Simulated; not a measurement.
# Lu2Si2O7, PBE: a self-consistent calculation at fixed positions

Program: an electronic-structure code (development build), plane waves with its own PAW datasets. The cell is a slab in vacuum. It was generated, and needn't be a real material.

## Input

Lengths are in Å, energies in eV and positions fractional. Keys for the starting density, mixing and convergence are left out.

```yaml
crystal:
  lattice:
    - [5.602811, 0.0, 0.0]
    - [-1.653466, 5.519274, 0.0]
    - [0.0, 0.0, 13.86828]
  atoms:
    - { symbol: Lu, position: [0.44402, 0.841465, 0.308318] }
    - { symbol: Lu, position: [0.836392, 0.445076, 0.302434] }
    - { symbol: Si, position: [0.29117, 0.302521, 0.165374] }
    - { symbol: Si, position: [0.826126, 0.837752, 0.104181] }
    - { symbol: O, position: [0.060321, 0.059768, 0.129801] }
    - { symbol: O, position: [0.420592, 0.41725, 0.061025] }
    - { symbol: O, position: [0.719466, 0.728045, 0.207643] }
    - { symbol: O, position: [0.505915, 0.19369, 0.229628] }
    - { symbol: O, position: [0.924907, 0.612116, 0.031523] }
    - { symbol: O, position: [0.64163, 0.91826, 0.035034] }
    - { symbol: O, position: [0.199567, 0.50384, 0.233908] }
kpoints:
  mp_grid: { grid: [4, 3, 1], shift: [0.5, 0.0, 0.0] }
magnetization:
  spin_polarized: false
scf:
  occupations: { method: fermi_dirac }
  lower_state_search: "off"
hamiltonian:
  pseudopotentials: { kind: paw }
  xc: pbe
basis:
  ecutwfc: 420
```

## Result

- Free energy: -34708.6421 eV per cell, -3155.3311 eV per atom (its zero depends on the PAW datasets)
- Energy extrapolated to zero smearing: -34708.4529 eV per cell
- Valence electrons: 100
- k-points at the start of the run: 6
- Spin: not polarised

Electrons near each atom are the smooth valence density's integral over a sphere (radii in Å: Lu 1.40, Si 1.40, O 0.95). The spheres may overlap, only waves up to 11 Å⁻¹ are summed, and the values aren't ionic charges.

| Atom | Electrons |
|---|---|
| Lu 1 | 22.72 |
| Lu 2 | 22.78 |
| Si 3 | 6.05 |
| Si 4 | 6.98 |
| O 5 | 5.93 |
| O 6 | 5.53 |
| O 7 | 5.82 |
| O 8 | 5.75 |
| O 9 | 5.35 |
| O 10 | 5.60 |
| O 11 | 5.80 |

Long-wave Fourier components of the smooth valence density, as its integral over the cell times exp(-iG·r), in electrons:

| h k l | d, Å | Re | Im |
|---|---|---|---|
| 0 0 1 | 13.868 | 12.8 | -77.4 |
| 0 0 2 | 6.934 | -37.1 | 3.76 |
| 0 1 0 | 5.519 | -11.5 | 12.6 |
| 1 0 0 | 5.367 | -11.8 | 13.4 |
| 0 1 1 | 5.128 | 10.3 | 9.45 |
| 0 1 -1 | 5.128 | -6.26 | -10.8 |
| 1 0 1 | 5.005 | 12.5 | 11.5 |
| 1 0 -1 | 5.005 | -5.34 | -9.82 |
| 0 0 3 | 4.623 | 32.0 | 18.1 |
| 1 -1 0 | 4.556 | -18.8 | 0.32 |
| 1 -1 1 | 4.329 | 19.7 | 20.5 |
| 1 -1 -1 | 4.329 | 19.8 | -20.2 |
| 0 1 2 | 4.318 | 1.25 | -7.98 |
| 0 1 -2 | 4.318 | 15.4 | 3.78 |

This state isn't known to be the ground state.
